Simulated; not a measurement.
# Cs3SiF6, BLYP: a self-consistent calculation at fixed positions

Program: an electronic-structure code (development build), plane waves with its own PAW datasets. The cell is a known structure type with other elements put in, then strained and with its atoms displaced. It was generated, and needn't be a real material.

## Input

Lengths are in Å, energies in eV and positions fractional. Keys for the starting density, mixing and convergence are left out.

```yaml
crystal:
  lattice:
    - [-0.01303, 4.63613, 4.737987]
    - [4.706756, -0.074632, 4.799588]
    - [4.679448, 4.670424, -0.047324]
  atoms:
    - { symbol: Cs, position: [0.77606, 0.722465, 0.747137] }
    - { symbol: Cs, position: [0.23045, 0.293204, 0.235064] }
    - { symbol: Cs, position: [0.002241, 0.985406, 0.991042] }
    - { symbol: Si, position: [0.476382, 0.518446, 0.504938] }
    - { symbol: F, position: [0.248005, 0.687409, 0.743945] }
    - { symbol: F, position: [0.706786, 0.298843, 0.728779] }
    - { symbol: F, position: [0.733012, 0.238105, 0.349795] }
    - { symbol: F, position: [0.286328, 0.706613, 0.304382] }
    - { symbol: F, position: [0.697815, 0.681904, 0.336669] }
    - { symbol: F, position: [0.286376, 0.284418, 0.697786] }
kpoints:
  mp_grid: { grid: [4, 3, 4], shift: [0.0, 0.0, 0.5] }
magnetization:
  spin_polarized: false
scf:
  occupations: { method: fermi_dirac }
  lower_state_search: "off"
hamiltonian:
  pseudopotentials: { kind: paw }
  xc: blyp
basis:
  ecutwfc: 420
```

## Result

- Free energy: -22581.6562 eV per cell, -2258.1656 eV per atom (its zero depends on the PAW datasets)
- Energy extrapolated to zero smearing: -22581.5950 eV per cell
- Valence electrons: 73
- k-points at the start of the run: 24
- Spin: not polarised

Electrons near each atom are the smooth valence density's integral over a sphere (radii in Å: Cs 1.40, Si 1.40, F 0.96). The spheres may overlap, only waves up to 11 Å⁻¹ are summed, and the values aren't ionic charges.

| Atom | Electrons |
|---|---|
| Cs 1 | 6.68 |
| Cs 2 | 6.68 |
| Cs 3 | 6.76 |
| Si 4 | 3.91 |
| F 5 | 6.72 |
| F 6 | 6.68 |
| F 7 | 6.66 |
| F 8 | 6.72 |
| F 9 | 6.72 |
| F 10 | 6.68 |

Long-wave Fourier components of the smooth valence density, as its integral over the cell times exp(-iG·r), in electrons:

| h k l | d, Å | Re | Im |
|---|---|---|---|
| 0 1 0 | 5.521 | -8.91 | -0.09 |
| 0 0 1 | 5.478 | -8.56 | 2.71 |
| 1 0 0 | 5.427 | -1.94 | -0.65 |
| 1 1 1 | 5.406 | -6.19 | 0.93 |
| 1 1 0 | 4.792 | 11.4 | 3.47 |
| 0 1 1 | 4.699 | 11.0 | -0.42 |
| 1 0 1 | 4.689 | 10.2 | -2.68 |
| 0 1 -1 | 3.391 | 3.68 | 2.51 |
| 1 2 1 | 3.360 | 3.83 | -4.87 |
| 1 0 -1 | 3.350 | 4.79 | -4.28 |
| 1 -1 0 | 3.334 | 1.94 | 1.00 |
| 2 1 1 | 3.314 | 1.69 | 0.77 |
| 1 1 2 | 3.305 | 4.76 | 4.82 |
| 1 2 0 | 2.902 | 6.00 | 1.14 |

This state isn't known to be the ground state.
